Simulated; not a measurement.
# Cl2H6, BLYP: a self-consistent calculation at fixed positions

Program: an electronic-structure code (development build), plane waves with its own PAW datasets. The cell is a known structure type with other elements put in, at an estimated volume. It was generated, and needn't be a real material.

## Input

Lengths are in Å, energies in eV and positions fractional. Keys for the starting density, mixing and convergence are left out.

```yaml
crystal:
  lattice:
    - [4.646472, 0.0, 0.0]
    - [-2.323236, 4.023964, 0.0]
    - [-2.323236, 1.341321, 4.119938]
  atoms:
    - { symbol: Cl, position: [0.0, 0.0, 0.0] }
    - { symbol: Cl, position: [0.5, 0.5, 0.5] }
    - { symbol: H, position: [0.88, 0.75, 0.75] }
    - { symbol: H, position: [0.25, 0.38, 0.75] }
    - { symbol: H, position: [0.62, 0.12, 0.75] }
    - { symbol: H, position: [0.12, 0.25, 0.25] }
    - { symbol: H, position: [0.75, 0.62, 0.25] }
    - { symbol: H, position: [0.38, 0.88, 0.25] }
kpoints:
  mp_grid: { grid: [5, 5, 5], shift: [0.0, 0.0, 0.0] }
magnetization:
  spin_polarized: false
scf:
  occupations: { method: methfessel_paxton, width: 0.124 }
  lower_state_search: "off"
hamiltonian:
  pseudopotentials: { kind: paw }
  xc: blyp
total_charge: -1
basis:
  ecutwfc: 420
```

## Result

- Free energy: -2251.2557 eV per cell, -281.4070 eV per atom (its zero depends on the PAW datasets)
- Energy extrapolated to zero smearing: -2251.2548 eV per cell
- Valence electrons: 21
- k-points at the start of the run: 19
- Spin: not polarised

Electrons near each atom are the smooth valence density's integral over a sphere (radii in Å: Cl 1.28, H 0.66). The spheres may overlap, only waves up to 11 Å⁻¹ are summed, and the values aren't ionic charges.

| Atom | Electrons |
|---|---|
| Cl 1 | 6.40 |
| Cl 2 | 6.40 |
| H 3 | 0.63 |
| H 4 | 0.63 |
| H 5 | 0.63 |
| H 6 | 0.63 |
| H 7 | 0.63 |
| H 8 | 0.63 |

Long-wave Fourier components of the smooth valence density, as its integral over the cell times exp(-iG·r), in electrons:

| h k l | d, Å | Re | Im |
|---|---|---|---|
| 0 1 1 | 3.372 | 8.46 | 0.00 |
| 1 0 -1 | 3.372 | 8.46 | 0.00 |
| 1 -1 0 | 3.372 | 8.46 | 0.00 |
| 0 1 -1 | 2.451 | 4.50 | 0.00 |
| 1 0 1 | 2.451 | 4.50 | 0.00 |
| 1 -1 -2 | 2.451 | 4.50 | 0.00 |
| 1 1 0 | 2.323 | 2.80 | 0.00 |
| 1 -2 -1 | 2.323 | 2.80 | 0.00 |
| 2 -1 -1 | 2.323 | 2.80 | 0.00 |
| 0 0 2 | 2.060 | 0.39 | 0.00 |
| 1 1 1 | 2.024 | -2.21 | 0.00 |
| 1 1 -1 | 2.024 | 2.21 | 0.00 |
| 1 -2 0 | 2.024 | -2.21 | 0.00 |
| 2 -1 0 | 2.024 | 2.21 | 0.00 |

This state isn't known to be the ground state.
